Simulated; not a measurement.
# N2CRh2, r2SCAN: a self-consistent calculation at fixed positions

Program: an electronic-structure code (development build), plane waves with its own PAW datasets. The cell is a known structure type with other elements put in, then strained and with its atoms displaced. It was generated, and needn't be a real material.

## Input

Lengths are in Å, energies in eV and positions fractional. Keys for the starting density, mixing and convergence are left out.

```yaml
crystal:
  lattice:
    - [0.000334, 3.812737, -0.00499]
    - [3.821263, 0.000334, -0.00357]
    - [1.914994, 1.912402, -4.48445]
  atoms:
    - { symbol: "N", position: [0.139587, 0.154532, 0.718864] }
    - { symbol: "N", position: [0.907198, 0.860277, 0.277924] }
    - { symbol: C, position: [0.012719, 0.006648, 0.98293] }
    - { symbol: Rh, position: [0.736281, 0.233125, 0.511605] }
    - { symbol: Rh, position: [0.286438, 0.737562, 0.496425] }
kpoints:
  mp_grid: { grid: [5, 5, 4], shift: [0.5, 0.5, 0.0] }
magnetization:
  spin_polarized: false
scf:
  occupations: { method: cold, width: 0.1 }
  lower_state_search: "off"
hamiltonian:
  pseudopotentials: { kind: paw }
  xc: r2scan
basis:
  ecutwfc: 500
```

## Result

- Free energy: -13846.9598 eV per cell, -2769.3920 eV per atom (its zero depends on the PAW datasets)
- Energy extrapolated to zero smearing: -13846.9586 eV per cell
- Valence electrons: 48
- k-points at the start of the run: 51
- Spin: not polarised

Electrons near each atom are the smooth valence density's integral over a sphere (radii in Å: N 1.02, C 1.06, Rh 1.40). The spheres may overlap, only waves up to 11 Å⁻¹ are summed, and the values aren't ionic charges.

| Atom | Electrons |
|---|---|
| N 1 | 5.56 |
| N 2 | 5.21 |
| C 3 | 5.12 |
| Rh 4 | 16.46 |
| Rh 5 | 16.48 |

Long-wave Fourier components of the smooth valence density, as its integral over the cell times exp(-iG·r), in electrons:

| h k l | d, Å | Re | Im |
|---|---|---|---|
| 0 0 1 | 4.480 | -25.7 | 0.98 |
| 0 1 1 | 3.517 | 8.33 | 0.06 |
| 0 1 0 | 3.513 | 7.30 | -0.27 |
| 1 0 1 | 3.512 | 8.98 | -0.70 |
| 1 0 0 | 3.505 | 4.16 | -0.73 |
| 1 1 1 | 2.699 | -11.6 | -1.07 |
| 1 -1 0 | 2.699 | -11.3 | 2.50 |
| 0 1 2 | 2.355 | -4.21 | 0.36 |
| 1 0 2 | 2.354 | -4.32 | 1.02 |
| 0 1 -1 | 2.351 | -4.09 | -0.19 |
| 1 0 -1 | 2.348 | 0.95 | 0.11 |
| 1 1 2 | 2.315 | 16.6 | -0.02 |
| 1 -1 1 | 2.312 | 15.8 | -2.75 |
| 1 -1 -1 | 2.311 | 17.6 | -2.51 |

This state isn't known to be the ground state.
